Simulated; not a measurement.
# Ho2Au2Ge2, PBE: a self-consistent calculation at fixed positions

Program: an electronic-structure code (development build), plane waves with its own PAW datasets. The cell is disordered. It was generated, and needn't be a real material.

## Input

Lengths are in Å, energies in eV and positions fractional. Keys for the starting density, mixing and convergence are left out.

```yaml
crystal:
  lattice:
    - [4.375295, 0.520179, 0.404291]
    - [0.709677, 5.713617, -0.953285]
    - [0.556808, 0.476365, 5.562037]
  atoms:
    - { symbol: Ho, position: [0.034471, 0.970893, 0.444752] }
    - { symbol: Ho, position: [0.241271, 0.282144, 0.983932] }
    - { symbol: Au, position: [0.671443, 0.629585, 0.289655] }
    - { symbol: Au, position: [0.840748, 0.91642, 0.970303] }
    - { symbol: Ge, position: [0.473372, 0.734791, 0.754843] }
    - { symbol: Ge, position: [0.430712, 0.301757, 0.461173] }
kpoints:
  mp_grid: { grid: [4, 3, 4], shift: [0.0, 0.5, 0.5] }
magnetization:
  spin_polarized: false
scf:
  occupations: { method: fermi_dirac }
  lower_state_search: "off"
hamiltonian:
  pseudopotentials: { kind: paw }
  xc: pbe
basis:
  ecutwfc: 420
```

## Result

- Free energy: -57525.1185 eV per cell, -9587.5198 eV per atom (its zero depends on the PAW datasets)
- Energy extrapolated to zero smearing: -57524.4315 eV per cell
- Valence electrons: 108
- k-points at the start of the run: 24
- Spin: not polarised

Electrons near each atom are the smooth valence density's integral over a sphere (radii in Å: Ho 1.40, Au 1.40, Ge 1.40). The spheres may overlap, only waves up to 11 Å⁻¹ are summed, and the values aren't ionic charges.

| Atom | Electrons |
|---|---|
| Ho 1 | 18.99 |
| Ho 2 | 18.95 |
| Au 3 | 18.01 |
| Au 4 | 17.99 |
| Ge 5 | 12.91 |
| Ge 6 | 12.97 |

Long-wave Fourier components of the smooth valence density, as its integral over the cell times exp(-iG·r), in electrons:

| h k l | d, Å | Re | Im |
|---|---|---|---|
| 0 1 0 | 5.654 | 12.0 | 6.27 |
| 0 0 1 | 5.461 | 1.36 | -7.74 |
| 1 0 0 | 4.211 | -3.67 | -1.15 |
| 0 1 -1 | 4.177 | 2.37 | -9.41 |
| 1 1 0 | 3.846 | -2.01 | 2.86 |
| 1 0 1 | 3.757 | 15.5 | -5.07 |
| 0 1 1 | 3.719 | -2.31 | 2.64 |
| 1 1 1 | 3.342 | -27.3 | 8.52 |
| 1 -1 0 | 3.046 | 53.9 | 3.11 |
| 1 0 -1 | 3.029 | -5.17 | 5.62 |
| 1 1 -1 | 2.979 | -21.7 | 6.49 |
| 1 -1 1 | 2.952 | -14.9 | 7.20 |
| 0 2 0 | 2.827 | -11.5 | 12.2 |
| 0 0 2 | 2.731 | 21.7 | 24.5 |

This state isn't known to be the ground state.
